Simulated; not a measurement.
# TiPt, a composed functional: a self-consistent calculation at fixed positions

Program: an electronic-structure code (development build), plane waves with its own PAW datasets. The cell is a known structure type with other elements put in, at an estimated volume. It was generated, and needn't be a real material.

## Input

Lengths are in Å, energies in eV and positions fractional. Keys for the starting density, mixing and convergence are left out.

```yaml
crystal:
  lattice:
    - [0.0, 2.52789897, 2.52789897]
    - [2.52789897, 0.0, 2.52789897]
    - [2.52789897, 2.52789897, 0.0]
  atoms:
    - { symbol: Ti, position: [0.0, 0.0, 0.0] }
    - { symbol: Pt, position: [0.5, 0.5, 0.5] }
kpoints:
  mp_grid: { grid: [6, 6, 6], shift: [0.0, 0.0, 0.0] }
magnetization:
  spin_polarized: false
scf:
  occupations: { method: gaussian, width: 0.2838 }
  lower_state_search: "off"
hamiltonian:
  pseudopotentials: { kind: paw }
  xc: { exchange: rpw86, correlation: none }
basis:
  ecutwfc: 420
```

## Result

- Free energy: -14965.9754 eV per cell, -7482.9877 eV per atom (its zero depends on the PAW datasets)
- Energy extrapolated to zero smearing: -14965.9419 eV per cell
- Valence electrons: 30
- k-points at the start of the run: 16
- Spin: not polarised

Electrons near each atom are the smooth valence density's integral over a sphere (radii in Å: Ti 1.40, Pt 1.40). The spheres may overlap, only waves up to 11 Å⁻¹ are summed, and the values aren't ionic charges.

| Atom | Electrons |
|---|---|
| Ti 1 | 11.32 |
| Pt 2 | 17.33 |

Long-wave Fourier components of the smooth valence density, as the integral over the cell of the density times exp(-iG·r), in electrons:

| h k l | d, Å | Re | Im |
|---|---|---|---|
| 0 0 1 | 2.919 | -3.44 | 0.00 |
| 0 1 0 | 2.919 | -3.44 | 0.00 |
| 1 0 0 | 2.919 | -3.44 | 0.00 |
| 1 1 1 | 2.919 | -3.44 | 0.00 |
| 0 1 1 | 2.528 | 15.3 | 0.00 |
| 1 0 1 | 2.528 | 15.3 | 0.00 |
| 1 1 0 | 2.528 | 15.3 | 0.00 |
| 0 1 -1 | 1.788 | 9.22 | 0.00 |
| 1 0 -1 | 1.788 | 9.22 | 0.00 |
| 1 1 2 | 1.788 | 9.22 | 0.00 |
| 1 -1 0 | 1.788 | 9.22 | 0.00 |
| 1 2 1 | 1.788 | 9.22 | 0.00 |
| 2 1 1 | 1.788 | 9.22 | 0.00 |
| 0 1 2 | 1.524 | -0.31 | 0.00 |

This state isn't known to be the ground state.
